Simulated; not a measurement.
# K4Pb2Br2, a composed functional: a self-consistent calculation at fixed positions

Program: an electronic-structure code (development build), plane waves with its own PAW datasets. The cell is a known structure type with other elements put in, then strained and with its atoms displaced. It was generated, and needn't be a real material.

## Input

Lengths are in Å, energies in eV and positions fractional. Keys for the starting density, mixing and convergence are left out.

```yaml
crystal:
  lattice:
    - [-6.402758, 0.05148, 0.013507]
    - [0.022829, -4.388077, 5.485743]
    - [-0.045742, 4.266704, 5.39044]
  atoms:
    - { symbol: K, position: [0.723158, 0.331524, 0.017759] }
    - { symbol: K, position: [0.261633, 0.005465, 0.32413] }
    - { symbol: K, position: [0.765101, 0.974051, 0.68606] }
    - { symbol: K, position: [0.267298, 0.691318, 0.934474] }
    - { symbol: Pb, position: [0.741645, 0.760481, 0.226769] }
    - { symbol: Pb, position: [0.2493, 0.214507, 0.776453] }
    - { symbol: Br, position: [0.983997, 0.491977, 0.50482] }
    - { symbol: Br, position: [0.506158, 0.505421, 0.508907] }
kpoints:
  mp_grid: { grid: [3, 3, 3], shift: [0.5, 0.0, 0.0] }
magnetization:
  spin_polarized: false
scf:
  occupations: { method: methfessel_paxton, width: 0.1274 }
  lower_state_search: "off"
hamiltonian:
  pseudopotentials: { kind: paw }
  xc: { exchange: { rpbe: 0.26, rpw86: 0.74 }, correlation: vwn5 }
basis:
  ecutwfc: 420
```

## Result

- Free energy: -36136.3877 eV per cell, -4517.0485 eV per atom (its zero depends on the PAW datasets)
- Energy extrapolated to zero smearing: -36136.3836 eV per cell
- Valence electrons: 78
- k-points at the start of the run: 14
- Spin: not polarised

Electrons near each atom are the smooth valence density's integral over a sphere (radii in Å: K 1.40, Pb 1.40, Br 1.40). The spheres may overlap, only waves up to 11 Å⁻¹ are summed, and the values aren't ionic charges.

| Atom | Electrons |
|---|---|
| K 1 | 7.84 |
| K 2 | 7.84 |
| K 3 | 7.84 |
| K 4 | 7.84 |
| Pb 5 | 12.08 |
| Pb 6 | 12.06 |
| Br 7 | 6.13 |
| Br 8 | 6.15 |

Long-wave Fourier components of the smooth valence density, as its integral over the cell times exp(-iG·r), in electrons:

| h k l | d, Å | Re | Im |
|---|---|---|---|
| 0 1 0 | 6.845 | 0.41 | 1.62 |
| 0 0 1 | 6.698 | 0.21 | 2.92 |
| 1 0 0 | 6.402 | -2.51 | 0.70 |
| 0 1 1 | 5.437 | 17.0 | 0.20 |
| 1 -1 0 | 4.699 | 11.2 | -2.66 |
| 1 0 1 | 4.664 | 10.3 | 1.30 |
| 1 1 0 | 4.653 | -9.27 | -3.85 |
| 1 0 -1 | 4.593 | -13.9 | -1.30 |
| 0 1 -1 | 4.326 | -16.5 | -1.14 |
| 1 1 1 | 4.153 | -1.00 | 2.75 |
| 1 -1 -1 | 4.135 | 2.07 | -0.73 |
| 1 -1 1 | 3.611 | -15.5 | -0.84 |
| 1 1 -1 | 3.558 | 17.0 | -1.94 |
| 0 2 0 | 3.422 | -4.85 | 0.00 |

This state isn't known to be the ground state.
